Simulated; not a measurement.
# AuZn, PBE: a self-consistent calculation at fixed positions

Program: an electronic-structure code (development build), plane waves with its own PAW datasets. The cell is strained, with displaced atoms. It was generated, and needn't be a real material.

## Input

Lengths are in Å, energies in eV and positions fractional. Keys for the starting density, mixing and convergence are left out.

```yaml
crystal:
  lattice:
    - [3.1279, -0.01093, -0.051215]
    - [-0.01093, 3.311468, 0.104959]
    - [-0.051215, 0.104959, 3.208965]
  atoms:
    - { symbol: Au, position: [0.895103, 0.111923, 0.933438] }
    - { symbol: Zn, position: [0.469929, 0.497991, 0.455192] }
kpoints:
  mp_grid: { grid: [6, 5, 6], shift: [0.0, 0.0, 0.5] }
magnetization:
  spin_polarized: false
scf:
  occupations: { method: cold, width: 0.0151 }
hamiltonian:
  pseudopotentials: { kind: paw }
  xc: pbe
basis:
  ecutwfc: 420
```

## Result

- Free energy: -16468.3667 eV per cell, -8234.1833 eV per atom (its zero depends on the PAW datasets)
- Energy extrapolated to zero smearing: -16468.3667 eV per cell
- Valence electrons: 31
- k-points at the start of the run: 90
- Spin: not polarised

Electrons near each atom are the smooth valence density's integral over a sphere (radii in Å: Au 1.40, Zn 1.40). The spheres may overlap, only waves up to 11 Å⁻¹ are summed, and the values aren't ionic charges.

| Atom | Electrons |
|---|---|
| Au 1 | 17.94 |
| Zn 2 | 11.44 |

Long-wave Fourier components of the smooth valence density, as its integral over the cell times exp(-iG·r), in electrons:

| h k l | d, Å | Re | Im |
|---|---|---|---|
| 0 1 0 | 3.306 | 0.79 | -8.36 |
| 0 0 1 | 3.203 | 2.93 | 2.63 |
| 1 0 0 | 3.127 | 1.13 | 5.85 |
| 0 1 1 | 2.378 | 15.7 | -0.45 |
| 1 -1 0 | 2.278 | 8.68 | 9.60 |
| 1 0 -1 | 2.274 | 15.3 | 1.39 |
| 1 1 0 | 2.266 | 15.4 | 1.03 |
| 0 1 -1 | 2.230 | 10.3 | -9.32 |
| 1 0 1 | 2.202 | 9.98 | 10.3 |
| 1 -1 -1 | 1.918 | -2.31 | 5.97 |
| 1 1 1 | 1.868 | 0.45 | -0.52 |
| 1 1 -1 | 1.832 | -0.54 | -2.22 |
| 1 -1 1 | 1.800 | -6.44 | 3.10 |
| 0 2 0 | 1.653 | 6.16 | -4.61 |

This state isn't known to be the ground state.
